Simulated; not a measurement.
# SiSe4Na3, ωPBEh: a self-consistent calculation at fixed positions

Program: an electronic-structure code (development build), plane waves with its own PAW datasets. The cell is a known structure type with other elements put in, at an estimated volume. It was generated, and needn't be a real material.

## Input

Lengths are in Å, energies in eV and positions fractional. Keys for the starting density, mixing and convergence are left out.

```yaml
crystal:
  lattice:
    - [-3.638478, 3.638478, 3.638478]
    - [3.638478, -3.638478, 3.638478]
    - [3.638478, 3.638478, -3.638478]
  atoms:
    - { symbol: Si, position: [0.0, 0.0, 0.0] }
    - { symbol: Se, position: [0.3804, 0.3804, 0.3804] }
    - { symbol: Se, position: [0.6196, 0.0, 0.0] }
    - { symbol: Se, position: [0.0, 0.0, 0.6196] }
    - { symbol: Se, position: [0.0, 0.6196, 0.0] }
    - { symbol: Na, position: [0.0, 0.5, 0.5] }
    - { symbol: Na, position: [0.5, 0.0, 0.5] }
    - { symbol: Na, position: [0.5, 0.5, 0.0] }
kpoints:
  mp_grid: { grid: [2, 2, 2], shift: [0, 0, 0] }
magnetization:
  spin_polarized: false
scf:
  occupations: { method: fermi_dirac, width: 0.0148 }
hamiltonian:
  pseudopotentials: { kind: paw }
  xc: wpbeh
basis:
  ecutwfc: 420
```

## Result

The hybrid ran on the mesh above. Its free energy and density were then corrected to a 4×4×4 mesh, by adding the change that a PBE run showed between the two meshes.

- Free energy: -26985.2490 eV per cell, -3373.1561 eV per atom (its zero depends on the PAW datasets)
- Valence electrons: 95
- k-points at the start of the run: 3
- Spin: not polarised

Electrons near each atom are the smooth valence density's integral over a sphere (radii in Å: Si 1.40, Se 1.40, Na 1.40). The spheres may overlap, only waves up to 11 Å⁻¹ are summed, and the values aren't ionic charges.

| Atom | Electrons |
|---|---|
| Si 1 | 3.32 |
| Se 2 | 14.94 |
| Se 3 | 14.94 |
| Se 4 | 14.94 |
| Se 5 | 14.94 |
| Na 6 | 8.21 |
| Na 7 | 8.21 |
| Na 8 | 8.21 |

Long-wave Fourier components of the smooth valence density, as its integral over the cell times exp(-iG·r), in electrons:

| h k l | d, Å | Re | Im |
|---|---|---|---|
| 0 0 1 | 5.146 | 2.10 | 0.00 |
| 0 1 0 | 5.146 | 2.10 | 0.00 |
| 0 1 -1 | 5.146 | 2.10 | 0.00 |
| 1 0 0 | 5.146 | 2.10 | 0.00 |
| 1 0 -1 | 5.146 | 2.10 | 0.00 |
| 1 -1 0 | 5.146 | 2.10 | 0.00 |
| 1 1 -1 | 3.639 | -12.7 | 0.00 |
| 1 -1 1 | 3.639 | -12.7 | 0.00 |
| 1 -1 -1 | 3.639 | -12.7 | 0.00 |
| 0 1 1 | 2.971 | -9.97 | 25.7 |
| 0 1 -2 | 2.971 | -9.97 | 25.7 |
| 1 0 1 | 2.971 | -9.97 | 25.7 |
| 1 0 -2 | 2.971 | -9.97 | 25.7 |
| 1 -2 0 | 2.971 | -9.97 | 25.7 |

This state isn't known to be the ground state.
